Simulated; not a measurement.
# CrAl7P8, r2SCAN: a self-consistent calculation at fixed positions

Program: an electronic-structure code (development build), plane waves with its own PAW datasets. The cell is a crystal's, with a point defect. It was generated, and needn't be a real material.

## Input

Lengths are in Å, energies in eV and positions fractional. Keys for the starting density, mixing and convergence are left out.

```yaml
crystal:
  lattice:
    - [0.0, 5.4161915, 5.4161915]
    - [5.4161915, 0.0, 5.4161915]
    - [5.4161915, 5.4161915, 0.0]
  atoms:
    - { symbol: Cr, position: [0.0, 0.0, 0.0], spin: 3.0 }
    - { symbol: Al, position: [0.0, 0.0, 0.5] }
    - { symbol: Al, position: [0.0, 0.5, 0.0] }
    - { symbol: Al, position: [0.0, 0.5, 0.5] }
    - { symbol: Al, position: [0.5, 0.0, 0.0] }
    - { symbol: Al, position: [0.5, 0.0, 0.5] }
    - { symbol: Al, position: [0.5, 0.5, 0.0] }
    - { symbol: Al, position: [0.5, 0.5, 0.5] }
    - { symbol: P, position: [0.123713733, 0.123713733, 0.123713733] }
    - { symbol: P, position: [0.123713733, 0.123713733, 0.6288588] }
    - { symbol: P, position: [0.123713733, 0.6288588, 0.123713733] }
    - { symbol: P, position: [0.125, 0.625, 0.625] }
    - { symbol: P, position: [0.6288588, 0.123713733, 0.123713733] }
    - { symbol: P, position: [0.625, 0.125, 0.625] }
    - { symbol: P, position: [0.625, 0.625, 0.125] }
    - { symbol: P, position: [0.625, 0.625, 0.625] }
kpoints:
  mp_grid: { grid: [3, 3, 3], shift: [0.0, 0.0, 0.0] }
magnetization:
  spin_polarized: true
scf:
  occupations: { method: fermi_dirac, width: 0.0196 }
hamiltonian:
  pseudopotentials: { kind: paw }
  xc: r2scan
basis:
  ecutwfc: 500
```

## Result

- Free energy: -13248.7749 eV per cell, -828.0484 eV per atom (its zero depends on the PAW datasets)
- Energy extrapolated to zero smearing: -13248.7697 eV per cell
- Valence electrons: 75
- k-points at the start of the run: 4
- Spin: collinear
- Total spin moment of the cell: about 3.0 μB

Electrons near each atom are the smooth valence density's integral over a sphere (radii in Å: Cr 1.40, Al 1.40, P 1.39). The spheres may overlap, only waves up to 11 Å⁻¹ are summed, and the values aren't ionic charges. The spin moments are the program's own, from other spheres that don't overlap.

| Atom | Electrons | Spin moment, μB |
|---|---|---|
| Cr 1 | 13.46 | 2.71 |
| Al 2 | 2.35 | 0.01 |
| Al 3 | 2.35 | 0.01 |
| Al 4 | 2.35 | 0.01 |
| Al 5 | 2.35 | 0.01 |
| Al 6 | 2.35 | 0.01 |
| Al 7 | 2.35 | 0.01 |
| Al 8 | 2.37 | 0.00 |
| P 9 | 4.83 | -0.07 |
| P 10 | 4.83 | -0.07 |
| P 11 | 4.83 | -0.07 |
| P 12 | 4.84 | 0.00 |
| P 13 | 4.83 | -0.07 |
| P 14 | 4.84 | 0.00 |
| P 15 | 4.84 | 0.00 |
| P 16 | 4.84 | 0.00 |

Long-wave Fourier components of the smooth valence density, as its integral over the cell times exp(-iG·r), in electrons:

| h k l | d, Å | Re | Im |
|---|---|---|---|
| 0 0 1 | 6.254 | 10.6 | 0.15 |
| 0 1 0 | 6.254 | 10.6 | 0.15 |
| 1 0 0 | 6.254 | 10.6 | 0.15 |
| 1 1 1 | 6.254 | 10.6 | -0.15 |
| 0 1 1 | 5.416 | 10.6 | 0.00 |
| 1 0 1 | 5.416 | 10.6 | 0.00 |
| 1 1 0 | 5.416 | 10.6 | 0.00 |
| 1 2 1 | 3.830 | 9.69 | 0.00 |
| 2 1 1 | 3.830 | 9.69 | 0.00 |
| 0 1 -1 | 3.830 | 9.69 | 0.00 |
| 1 0 -1 | 3.830 | 9.69 | 0.00 |
| 1 1 2 | 3.830 | 9.69 | 0.00 |
| 1 -1 0 | 3.830 | 9.69 | 0.00 |
| 0 1 2 | 3.266 | 9.24 | 0.02 |

This state isn't known to be the ground state.
